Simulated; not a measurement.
# I6Cs2Te, r2SCAN: a self-consistent calculation at fixed positions

Program: an electronic-structure code (development build), plane waves with its own PAW datasets. The cell matches entry 1534979 of the Crystallography Open Database, at 1.018 times its volume per atom.

## Input

Lengths are in Å, energies in eV and positions fractional. Keys for the starting density, mixing and convergence are left out.

```yaml
crystal:
  lattice:
    - [0.0, 5.885515, 5.885515]
    - [5.885515, 0.0, 5.885515]
    - [5.885515, 5.885515, 0.0]
  atoms:
    - { symbol: I, position: [0.75, 0.25, 0.25] }
    - { symbol: I, position: [0.25, 0.75, 0.25] }
    - { symbol: I, position: [0.25, 0.75, 0.75] }
    - { symbol: I, position: [0.75, 0.25, 0.75] }
    - { symbol: I, position: [0.25, 0.25, 0.75] }
    - { symbol: I, position: [0.75, 0.75, 0.25] }
    - { symbol: Cs, position: [0.25, 0.25, 0.25] }
    - { symbol: Cs, position: [0.75, 0.75, 0.75] }
    - { symbol: Te, position: [0.0, 0.0, 0.0] }
kpoints:
  mp_grid: { grid: [3, 3, 3], shift: [0.0, 0.0, 0.0] }
magnetization:
  spin_polarized: false
scf:
  occupations: { method: gaussian, width: 0.0667 }
  lower_state_search: "off"
hamiltonian:
  pseudopotentials: { kind: paw }
  xc: r2scan
basis:
  ecutwfc: 500
```

## Result

- Free energy: -63543.3554 eV per cell, -7060.3728 eV per atom (its zero depends on the PAW datasets)
- Energy extrapolated to zero smearing: -63543.3554 eV per cell
- Valence electrons: 136
- k-points at the start of the run: 4
- Spin: not polarised

Electrons near each atom are the smooth valence density's integral over a sphere (radii in Å: I 1.40, Cs 1.40, Te 1.40). The spheres may overlap, only waves up to 11 Å⁻¹ are summed, and the values aren't ionic charges.

| Atom | Electrons |
|---|---|
| I 1 | 15.07 |
| I 2 | 15.07 |
| I 3 | 15.07 |
| I 4 | 15.07 |
| I 5 | 15.07 |
| I 6 | 15.07 |
| Cs 7 | 6.67 |
| Cs 8 | 6.67 |
| Te 9 | 13.81 |

Long-wave Fourier components of the smooth valence density, as its integral over the cell times exp(-iG·r), in electrons:

| h k l | d, Å | Re | Im |
|---|---|---|---|
| 1 1 1 | 6.796 | 14.0 | 0.00 |
| 0 0 1 | 6.796 | 14.0 | 0.00 |
| 0 1 0 | 6.796 | 14.0 | 0.00 |
| 1 0 0 | 6.796 | 14.0 | 0.00 |
| 0 1 1 | 5.886 | 29.7 | 0.00 |
| 1 0 1 | 5.886 | 29.7 | 0.00 |
| 1 1 0 | 5.886 | 29.7 | 0.00 |
| 1 1 2 | 4.162 | -4.35 | 0.00 |
| 1 -1 0 | 4.162 | -4.35 | 0.00 |
| 0 1 -1 | 4.162 | -4.35 | 0.00 |
| 1 0 -1 | 4.162 | -4.35 | 0.00 |
| 1 2 1 | 4.162 | -4.35 | 0.00 |
| 2 1 1 | 4.162 | -4.35 | 0.00 |
| 1 2 2 | 3.549 | 10.5 | 0.00 |

This state isn't known to be the ground state.
